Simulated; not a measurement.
# Zn2CaSi2Ni, r2SCAN: a self-consistent calculation at fixed positions

Program: an electronic-structure code (development build), plane waves with its own PAW datasets. The cell is a crystal's, with a point defect. It was generated, and needn't be a real material.

## Input

Lengths are in Å, energies in eV and positions fractional. Keys for the starting density, mixing and convergence are left out.

```yaml
crystal:
  lattice:
    - [4.274831, 0.023012, -0.014731]
    - [-2.117487, 3.677225, -0.022948]
    - [-0.024758, -0.05883, 7.190738]
  atoms:
    - { symbol: Zn, position: [0.342403, 0.675425, 0.62757] }
    - { symbol: Zn, position: [0.676377, 0.348108, 0.371736] }
    - { symbol: Ca, position: [0.986997, 0.007867, 0.996985] }
    - { symbol: Si, position: [0.329751, 0.670506, 0.252179] }
    - { symbol: Si, position: [0.663478, 0.302149, 0.745276] }
    - { symbol: Ni, position: [0.108838, 0.122009, 0.461379] }
kpoints:
  mp_grid: { grid: [5, 5, 3], shift: [0.0, 0.0, 0.0] }
magnetization:
  spin_polarized: false
scf:
  occupations: { method: fermi_dirac }
  lower_state_search: "off"
hamiltonian:
  pseudopotentials: { kind: paw }
  xc: r2scan
basis:
  ecutwfc: 500
```

## Result

- Free energy: -15596.7705 eV per cell, -2599.4617 eV per atom (its zero depends on the PAW datasets)
- Energy extrapolated to zero smearing: -15596.7245 eV per cell
- Valence electrons: 60
- k-points at the start of the run: 38
- Spin: not polarised

Electrons near each atom are the smooth valence density's integral over a sphere (radii in Å: Zn 1.40, Ca 1.40, Si 1.40, Ni 1.38). The spheres may overlap, only waves up to 11 Å⁻¹ are summed, and the values aren't ionic charges.

| Atom | Electrons |
|---|---|
| Zn 1 | 11.39 |
| Zn 2 | 11.50 |
| Ca 3 | 8.41 |
| Si 4 | 3.21 |
| Si 5 | 3.17 |
| Ni 6 | 17.61 |

Long-wave Fourier components of the smooth valence density, as its integral over the cell times exp(-iG·r), in electrons:

| h k l | d, Å | Re | Im |
|---|---|---|---|
| 0 0 1 | 7.190 | -23.4 | -3.96 |
| 1 0 0 | 3.716 | 6.96 | -8.40 |
| 0 1 0 | 3.688 | 6.17 | -10.1 |
| 1 -1 0 | 3.681 | 10.1 | 2.10 |
| 0 0 2 | 3.595 | 15.4 | 7.07 |
| 1 0 -1 | 3.320 | -5.05 | 12.2 |
| 0 1 -1 | 3.304 | 13.2 | 10.2 |
| 1 0 1 | 3.282 | 7.91 | 5.66 |
| 1 -1 1 | 3.280 | -10.6 | -3.90 |
| 1 -1 -1 | 3.274 | 6.84 | 3.35 |
| 0 1 1 | 3.260 | -8.46 | 7.55 |
| 1 0 -2 | 2.602 | 24.0 | -12.3 |
| 0 1 -2 | 2.596 | -3.74 | -11.4 |
| 1 -1 2 | 2.575 | 29.7 | 7.82 |

This state isn't known to be the ground state.
